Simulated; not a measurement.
# Ca4Ag8, PBE: a self-consistent calculation at fixed positions

Program: an electronic-structure code (development build), plane waves with its own PAW datasets. The cell is disordered. It was generated, and needn't be a real material.

## Input

Lengths are in Å, energies in eV and positions fractional. Keys for the starting density, mixing and convergence are left out.

```yaml
crystal:
  lattice:
    - [7.036718, 0.054451, 0.526573]
    - [0.06691, 5.509372, -0.271788]
    - [-0.102318, 0.468446, 7.503175]
  atoms:
    - { symbol: Ca, position: [0.712594, 0.486658, 0.640958] }
    - { symbol: Ca, position: [0.448308, 0.769628, 0.36493] }
    - { symbol: Ca, position: [0.879006, 0.175085, 0.9522] }
    - { symbol: Ca, position: [0.528034, 0.987716, 0.74179] }
    - { symbol: Ag, position: [0.268831, 0.377432, 0.618167] }
    - { symbol: Ag, position: [0.056048, 0.697013, 0.838123] }
    - { symbol: Ag, position: [0.05693, 0.22161, 0.340886] }
    - { symbol: Ag, position: [0.719355, 0.689126, 0.052277] }
    - { symbol: Ag, position: [0.257275, 0.995396, 0.057229] }
    - { symbol: Ag, position: [0.664429, 0.225989, 0.303791] }
    - { symbol: Ag, position: [0.354212, 0.501933, 0.03028] }
    - { symbol: Ag, position: [0.036238, 0.739943, 0.460514] }
kpoints:
  mp_grid: { grid: [3, 3, 3], shift: [0.0, 0.0, 0.5] }
magnetization:
  spin_polarized: false
scf:
  occupations: { method: fermi_dirac }
  lower_state_search: "off"
hamiltonian:
  pseudopotentials: { kind: paw }
  xc: pbe
basis:
  ecutwfc: 420
```

## Result

- Free energy: -67990.4306 eV per cell, -5665.8692 eV per atom (its zero depends on the PAW datasets)
- Energy extrapolated to zero smearing: -67990.3393 eV per cell
- Valence electrons: 192
- k-points at the start of the run: 14
- Spin: not polarised

Electrons near each atom are the smooth valence density's integral over a sphere (radii in Å: Ca 1.40, Ag 1.40). The spheres may overlap, only waves up to 11 Å⁻¹ are summed, and the values aren't ionic charges.

| Atom | Electrons |
|---|---|
| Ca 1 | 8.54 |
| Ca 2 | 8.50 |
| Ca 3 | 8.48 |
| Ca 4 | 8.50 |
| Ag 5 | 18.03 |
| Ag 6 | 18.08 |
| Ag 7 | 18.00 |
| Ag 8 | 18.06 |
| Ag 9 | 18.08 |
| Ag 10 | 18.01 |
| Ag 11 | 17.99 |
| Ag 12 | 17.99 |

Long-wave Fourier components of the smooth valence density, as the integral over the cell of the density times exp(-iG·r), in electrons:

| h k l | d, Å | Re | Im |
|---|---|---|---|
| 0 0 1 | 7.504 | 10.9 | -12.6 |
| 1 0 0 | 7.043 | 11.6 | -19.5 |
| 0 1 0 | 5.515 | -14.6 | 4.81 |
| 1 0 1 | 5.300 | -3.51 | 4.26 |
| 1 0 -1 | 4.985 | -22.7 | -4.05 |
| 0 1 1 | 4.470 | -12.1 | 2.95 |
| 0 1 -1 | 4.419 | 21.5 | 32.8 |
| 1 1 0 | 4.375 | 2.29 | 10.6 |
| 1 -1 0 | 4.310 | 3.77 | -7.55 |
| 1 1 1 | 3.860 | -22.6 | -30.7 |
| 1 -1 1 | 3.784 | 19.7 | -5.23 |
| 0 0 2 | 3.752 | 22.8 | 7.01 |
| 1 1 -1 | 3.704 | 28.3 | 2.48 |
| 1 -1 -1 | 3.693 | 4.57 | -0.21 |

This state isn't known to be the ground state.
